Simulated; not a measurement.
# Mn2Sr2Ga2, PBE: a self-consistent calculation at fixed positions

Program: an electronic-structure code (development build), plane waves with its own PAW datasets. The cell is a known structure type with other elements put in, at an estimated volume. It was generated, and needn't be a real material.

## Input

Lengths are in Å, energies in eV and positions fractional. Keys for the starting density, mixing and convergence are left out.

```yaml
crystal:
  lattice:
    - [4.518564, 0.0, 0.0]
    - [0.0, 4.518564, 0.0]
    - [0.0, 0.0, 7.521223]
  atoms:
    - { symbol: Mn, position: [0.75, 0.25, 0.5] }
    - { symbol: Mn, position: [0.25, 0.75, 0.5] }
    - { symbol: Sr, position: [0.25, 0.25, 0.1702] }
    - { symbol: Sr, position: [0.75, 0.75, 0.8298] }
    - { symbol: Ga, position: [0.25, 0.25, 0.7145] }
    - { symbol: Ga, position: [0.75, 0.75, 0.2855] }
kpoints:
  mp_grid: { grid: [4, 4, 3], shift: [0.5, 0.5, 0.0] }
magnetization:
  spin_polarized: false
scf:
  occupations: { method: fermi_dirac }
  lower_state_search: "off"
hamiltonian:
  pseudopotentials: { kind: paw }
  xc: pbe
basis:
  ecutwfc: 420
```

## Result

- Free energy: -22450.0505 eV per cell, -3741.6751 eV per atom (its zero depends on the PAW datasets)
- Energy extrapolated to zero smearing: -22449.8316 eV per cell
- Valence electrons: 76
- k-points at the start of the run: 6
- Spin: not polarised

Electrons near each atom are the smooth valence density's integral over a sphere (radii in Å: Mn 1.40, Sr 1.40, Ga 1.40). The spheres may overlap, only waves up to 11 Å⁻¹ are summed, and the values aren't ionic charges.

| Atom | Electrons |
|---|---|
| Mn 1 | 14.09 |
| Mn 2 | 14.09 |
| Sr 3 | 8.03 |
| Sr 4 | 8.03 |
| Ga 5 | 11.97 |
| Ga 6 | 11.97 |

Long-wave Fourier components of the smooth valence density, as its integral over the cell times exp(-iG·r), in electrons:

| h k l | d, Å | Re | Im |
|---|---|---|---|
| 0 0 1 | 7.521 | -25.4 | 0.00 |
| 0 1 1 | 3.873 | 9.65 | 0.00 |
| 0 1 -1 | 3.873 | -9.65 | 0.00 |
| 1 0 1 | 3.873 | 9.65 | 0.00 |
| 1 0 -1 | 3.873 | -9.65 | 0.00 |
| 0 0 2 | 3.761 | -1.38 | 0.00 |
| 1 1 0 | 3.195 | -7.22 | 0.00 |
| 1 -1 0 | 3.195 | 7.22 | 0.00 |
| 1 1 1 | 2.941 | -20.9 | 0.00 |
| 1 1 -1 | 2.941 | -20.9 | 0.00 |
| 1 -1 1 | 2.941 | 20.9 | 0.00 |
| 1 -1 -1 | 2.941 | 20.9 | 0.00 |
| 0 1 2 | 2.890 | -15.0 | 0.00 |
| 0 1 -2 | 2.890 | 15.0 | 0.00 |

This state isn't known to be the ground state.
